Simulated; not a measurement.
# Ba2Zn2P2F2, r2SCAN: a self-consistent calculation at fixed positions

Program: an electronic-structure code (development build), plane waves with its own PAW datasets. The cell is strained, with displaced atoms. It was generated, and needn't be a real material.

## Input

Lengths are in Å, energies in eV and positions fractional. Keys for the starting density, mixing and convergence are left out.

```yaml
crystal:
  lattice:
    - [4.275405, -0.06517, -0.009372]
    - [-0.06517, 4.249803, 0.050507]
    - [-0.021326, 0.114926, 9.575244]
  atoms:
    - { symbol: Ba, position: [0.258488, 0.265502, 0.330352] }
    - { symbol: Ba, position: [0.765146, 0.754825, 0.666868] }
    - { symbol: Zn, position: [0.245774, 0.753571, 0.008374] }
    - { symbol: Zn, position: [0.754007, 0.260132, 0.001175] }
    - { symbol: P, position: [0.744397, 0.766385, 0.145204] }
    - { symbol: P, position: [0.246689, 0.251424, 0.84884] }
    - { symbol: F, position: [0.253452, 0.751558, 0.504478] }
    - { symbol: F, position: [0.76629, 0.260313, 0.500665] }
kpoints:
  mp_grid: { grid: [4, 4, 2], shift: [0.5, 0.0, 0.5] }
magnetization:
  spin_polarized: false
scf:
  occupations: { method: fermi_dirac }
  lower_state_search: "off"
hamiltonian:
  pseudopotentials: { kind: paw }
  xc: r2scan
basis:
  ecutwfc: 500
```

## Result

- Free energy: -21728.9441 eV per cell, -2716.1180 eV per atom (its zero depends on the PAW datasets)
- Energy extrapolated to zero smearing: -21728.9438 eV per cell
- Valence electrons: 68
- k-points at the start of the run: 16
- Spin: not polarised

Electrons near each atom are the smooth valence density's integral over a sphere (radii in Å: Ba 1.40, Zn 1.40, P 1.39, F 0.96). The spheres may overlap, only waves up to 11 Å⁻¹ are summed, and the values aren't ionic charges.

| Atom | Electrons |
|---|---|
| Ba 1 | 7.33 |
| Ba 2 | 7.33 |
| Zn 3 | 11.21 |
| Zn 4 | 11.21 |
| P 5 | 4.56 |
| P 6 | 4.48 |
| F 7 | 6.73 |
| F 8 | 6.73 |

Long-wave Fourier components of the smooth valence density, as its integral over the cell times exp(-iG·r), in electrons:

| h k l | d, Å | Re | Im |
|---|---|---|---|
| 0 0 1 | 9.573 | 6.05 | -0.41 |
| 0 0 2 | 4.787 | 24.8 | -1.82 |
| 1 0 0 | 4.274 | 1.21 | -0.04 |
| 0 1 0 | 4.247 | -0.84 | 0.05 |
| 0 1 1 | 3.917 | -3.57 | 0.27 |
| 1 0 -1 | 3.908 | 4.24 | -0.73 |
| 1 0 1 | 3.897 | -4.52 | 0.82 |
| 0 1 -1 | 3.849 | 4.05 | -0.32 |
| 0 1 2 | 3.215 | 11.1 | -0.45 |
| 1 0 -2 | 3.194 | -8.57 | 0.67 |
| 0 0 3 | 3.191 | 9.57 | -1.01 |
| 1 0 2 | 3.182 | 10.2 | -0.12 |
| 0 1 -2 | 3.140 | -11.8 | 0.83 |
| 1 -1 0 | 3.060 | -17.3 | -0.21 |

This state isn't known to be the ground state.
